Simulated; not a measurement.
# O8V4Mn2, PBE +U: a self-consistent calculation at fixed positions

Program: an electronic-structure code (development build), plane waves with its own PAW datasets. The cell is a known structure type with other elements put in, at an estimated volume. It was generated, and needn't be a real material.

## Input

Lengths are in Å, energies in eV and positions fractional. Keys for the starting density, mixing and convergence are left out.

```yaml
crystal:
  lattice:
    - [0.0, 4.12569991, 4.12569991]
    - [4.12569991, 0.0, 4.12569991]
    - [4.12569991, 4.12569991, 0.0]
  atoms:
    - { symbol: O, position: [0.375, 0.375, 0.375] }
    - { symbol: O, position: [0.375, 0.875, 0.875] }
    - { symbol: O, position: [0.375, 0.375, 0.875] }
    - { symbol: O, position: [0.875, 0.375, 0.875] }
    - { symbol: O, position: [0.875, 0.375, 0.375] }
    - { symbol: O, position: [0.875, 0.875, 0.875] }
    - { symbol: O, position: [0.375, 0.875, 0.375] }
    - { symbol: O, position: [0.875, 0.875, 0.375] }
    - { symbol: V, position: [0.625, 0.625, 0.625] }
    - { symbol: V, position: [0.125, 0.625, 0.625] }
    - { symbol: V, position: [0.625, 0.625, 0.125] }
    - { symbol: V, position: [0.625, 0.125, 0.625] }
    - { symbol: Mn, position: [0.0, 0.0, 0.0] }
    - { symbol: Mn, position: [0.25, 0.25, 0.25] }
kpoints:
  mp_grid: { grid: [4, 4, 4], shift: [0.0, 0.0, 0.0] }
magnetization:
  spin_polarized: true
scf:
  occupations: { method: fermi_dirac }
hamiltonian:
  pseudopotentials: { kind: paw }
  xc: pbe
  hubbard:
    projectors: atomic
    sites: [{ species: Mn, l: d, u_eff: 4.2 }, { species: V, l: d, u_eff: 2.8 }]
basis:
  ecutwfc: 420
```

## Result

- Free energy: -23978.2188 eV per cell, -1712.7299 eV per atom (its zero depends on the PAW datasets)
- Energy extrapolated to zero smearing: -23978.1538 eV per cell
- Valence electrons: 130
- k-points at the start of the run: 36 (the crystal's symmetry wasn't imposed)
- Spin: collinear
- Total spin moment of the cell: about 10.0 μB

Electrons near each atom are the smooth valence density's integral over a sphere (radii in Å: O 0.95, V 1.40, Mn 1.40). The spheres may overlap, only waves up to 11 Å⁻¹ are summed, and the values aren't ionic charges. The spin moments are the program's own, from other spheres that don't overlap.

| Atom | Electrons | Spin moment, μB |
|---|---|---|
| O 1 | 5.83 | -0.03 |
| O 2 | 5.83 | -0.04 |
| O 3 | 5.83 | 0.01 |
| O 4 | 5.83 | 0.00 |
| O 5 | 5.83 | -0.04 |
| O 6 | 5.83 | -0.03 |
| O 7 | 5.83 | 0.00 |
| O 8 | 5.83 | 0.01 |
| V 9 | 12.64 | -1.34 |
| V 10 | 12.63 | -1.29 |
| V 11 | 12.68 | 1.80 |
| V 12 | 12.69 | 1.81 |
| Mn 13 | 16.16 | 3.37 |
| Mn 14 | 16.16 | 3.37 |

Long-wave Fourier components of the smooth valence density, as its integral over the cell times exp(-iG·r), in electrons:

| h k l | d, Å | Re | Im |
|---|---|---|---|
| 0 0 1 | 4.764 | -2.28 | 2.28 |
| 0 1 0 | 4.764 | -2.30 | 2.30 |
| 1 0 0 | 4.764 | -2.33 | 2.33 |
| 1 1 1 | 4.764 | -2.32 | -2.32 |
| 0 1 1 | 4.126 | 0.00 | 0.07 |
| 1 0 1 | 4.126 | 0.00 | -0.02 |
| 1 1 0 | 4.126 | 0.00 | -0.06 |
| 0 1 -1 | 2.917 | 20.2 | 0.00 |
| 1 0 -1 | 2.917 | 20.3 | 0.00 |
| 1 1 2 | 2.917 | 20.3 | 0.00 |
| 1 2 1 | 2.917 | 20.3 | 0.00 |
| 1 -1 0 | 2.917 | 20.3 | 0.00 |
| 2 1 1 | 2.917 | 20.4 | 0.00 |
| 1 2 2 | 2.488 | 19.2 | -19.2 |

This state isn't known to be the ground state.
